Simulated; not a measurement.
# Hf2C2, a composed functional: a self-consistent calculation at fixed positions

Program: an electronic-structure code (development build), plane waves with its own PAW datasets. The cell is strained, with displaced atoms. It was generated, and needn't be a real material.

## Input

Lengths are in Å, energies in eV and positions fractional. Keys for the starting density, mixing and convergence are left out.

```yaml
crystal:
  lattice:
    - [-2.24141, -0.009149, 2.269579]
    - [2.063167, 0.018474, 2.091336]
    - [0.027623, 4.491273, 0.009326]
  atoms:
    - { symbol: Hf, position: [0.993099, 0.953355, 0.017155] }
    - { symbol: Hf, position: [0.543494, 0.491864, 0.489697] }
    - { symbol: C, position: [0.014388, 0.974932, 0.493352] }
    - { symbol: C, position: [0.492692, 0.47174, 0.988547] }
kpoints:
  mp_grid: { grid: [4, 4, 3], shift: [0, 0, 0] }
magnetization:
  spin_polarized: false
scf:
  occupations: { method: fermi_dirac }
hamiltonian:
  pseudopotentials: { kind: paw }
  xc: { preset: r2scan0, exx: 0.209 }
basis:
  ecutwfc: 500
```

## Result

The hybrid ran on the mesh above. Its free energy and density were then corrected to a 6×6×4 mesh, by adding the change that an r2SCAN run showed between the two meshes.

- Free energy: -31964.1975 eV per cell, -7991.0494 eV per atom (its zero depends on the PAW datasets)
- Valence electrons: 60
- k-points at the start of the run: 26
- Spin: not polarised

Electrons near each atom are the smooth valence density's integral over a sphere (radii in Å: Hf 1.40, C 1.06). The spheres may overlap, only waves up to 11 Å⁻¹ are summed, and the values aren't ionic charges.

| Atom | Electrons |
|---|---|
| Hf 1 | 24.86 |
| Hf 2 | 24.85 |
| C 3 | 4.26 |
| C 4 | 4.21 |

Long-wave Fourier components of the smooth valence density, as its integral over the cell times exp(-iG·r), in electrons:

| h k l | d, Å | Re | Im |
|---|---|---|---|
| 0 0 1 | 4.491 | -0.09 | -3.60 |
| 1 0 0 | 3.189 | 0.67 | 5.35 |
| 0 1 0 | 2.937 | -0.70 | 4.07 |
| 1 0 -1 | 2.608 | 26.3 | -2.53 |
| 1 0 1 | 2.593 | 26.8 | -4.43 |
| 0 1 1 | 2.472 | 26.0 | 3.65 |
| 0 1 -1 | 2.445 | 24.9 | 5.22 |
| 0 0 2 | 2.245 | 30.5 | -0.76 |
| 1 1 0 | 2.175 | 28.7 | 1.94 |
| 1 -1 0 | 2.147 | 28.2 | -7.98 |
| 1 1 1 | 1.961 | -0.20 | 4.69 |
| 1 1 -1 | 1.954 | -0.68 | 8.51 |
| 1 -1 -1 | 1.947 | 0.77 | 2.91 |
| 1 -1 1 | 1.927 | -0.34 | -0.93 |

This state isn't known to be the ground state.
